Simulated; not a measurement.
# Sb2Cd2Br2S4, a composed functional: a self-consistent calculation at fixed positions

Program: an electronic-structure code (development build), plane waves with its own PAW datasets. The cell is strained, with displaced atoms. It was generated, and needn't be a real material.

## Input

Lengths are in Å, energies in eV and positions fractional. Keys for the starting density, mixing and convergence are left out.

```yaml
crystal:
  lattice:
    - [0.026407, 4.023301, 0.00651]
    - [6.583457, -1.968195, -0.021081]
    - [0.21746, -0.01474, -9.764639]
  atoms:
    - { symbol: Sb, position: [0.241033, 0.598781, 0.318357] }
    - { symbol: Sb, position: [0.672405, 0.439349, 0.683044] }
    - { symbol: Cd, position: [0.028729, 0.989207, 0.003693] }
    - { symbol: Cd, position: [0.986244, 0.974207, 0.479908] }
    - { symbol: Br, position: [0.368051, 0.775278, 0.913807] }
    - { symbol: Br, position: [0.679204, 0.268628, 0.086665] }
    - { symbol: S, position: [0.332994, 0.654724, 0.536934] }
    - { symbol: S, position: [0.64181, 0.274519, 0.468871] }
    - { symbol: S, position: [0.949235, 0.811846, 0.275308] }
    - { symbol: S, position: [0.050907, 0.151637, 0.762351] }
kpoints:
  mp_grid: { grid: [5, 3, 2], shift: [0.5, 0.0, 0.5] }
magnetization:
  spin_polarized: false
scf:
  occupations: { method: gaussian, width: 0.0454 }
  lower_state_search: "off"
hamiltonian:
  pseudopotentials: { kind: paw }
  xc: { exchange: { pbe: 0.29, rpbe: 0.71 }, correlation: lyp }
basis:
  ecutwfc: 420
```

## Result

- Free energy: -38687.0792 eV per cell, -3868.7079 eV per atom (its zero depends on the PAW datasets)
- Energy extrapolated to zero smearing: -38687.0792 eV per cell
- Valence electrons: 108
- k-points at the start of the run: 15
- Spin: not polarised

Electrons near each atom are the smooth valence density's integral over a sphere (radii in Å: Sb 1.40, Cd 1.40, Br 1.40, S 1.32). The spheres may overlap, only waves up to 11 Å⁻¹ are summed, and the values aren't ionic charges.

| Atom | Electrons |
|---|---|
| Sb 1 | 13.41 |
| Sb 2 | 12.92 |
| Cd 3 | 18.70 |
| Cd 4 | 18.69 |
| Br 5 | 6.17 |
| Br 6 | 6.07 |
| S 7 | 5.58 |
| S 8 | 5.35 |
| S 9 | 5.69 |
| S 10 | 5.19 |

Long-wave Fourier components of the smooth valence density, as the integral over the cell of the density times exp(-iG·r), in electrons:

| h k l | d, Å | Re | Im |
|---|---|---|---|
| 0 0 1 | 9.764 | -11.6 | -2.52 |
| 0 1 0 | 6.594 | 14.7 | 6.36 |
| 0 1 1 | 5.529 | 24.4 | -5.46 |
| 0 1 -1 | 5.402 | 0.70 | -0.45 |
| 0 0 2 | 4.882 | 21.8 | 5.32 |
| 0 1 2 | 3.971 | 23.3 | 7.62 |
| 0 1 -2 | 3.878 | 49.7 | -5.13 |
| 1 0 0 | 3.862 | 24.4 | -2.38 |
| 1 -1 0 | 3.834 | 19.1 | -7.13 |
| 1 0 1 | 3.597 | -9.10 | -10.2 |
| 1 0 -1 | 3.586 | 12.0 | 4.52 |
| 1 -1 -1 | 3.581 | -8.15 | -6.69 |
| 1 -1 1 | 3.556 | 7.98 | 3.46 |
| 0 2 0 | 3.297 | 23.7 | 3.18 |

This state isn't known to be the ground state.
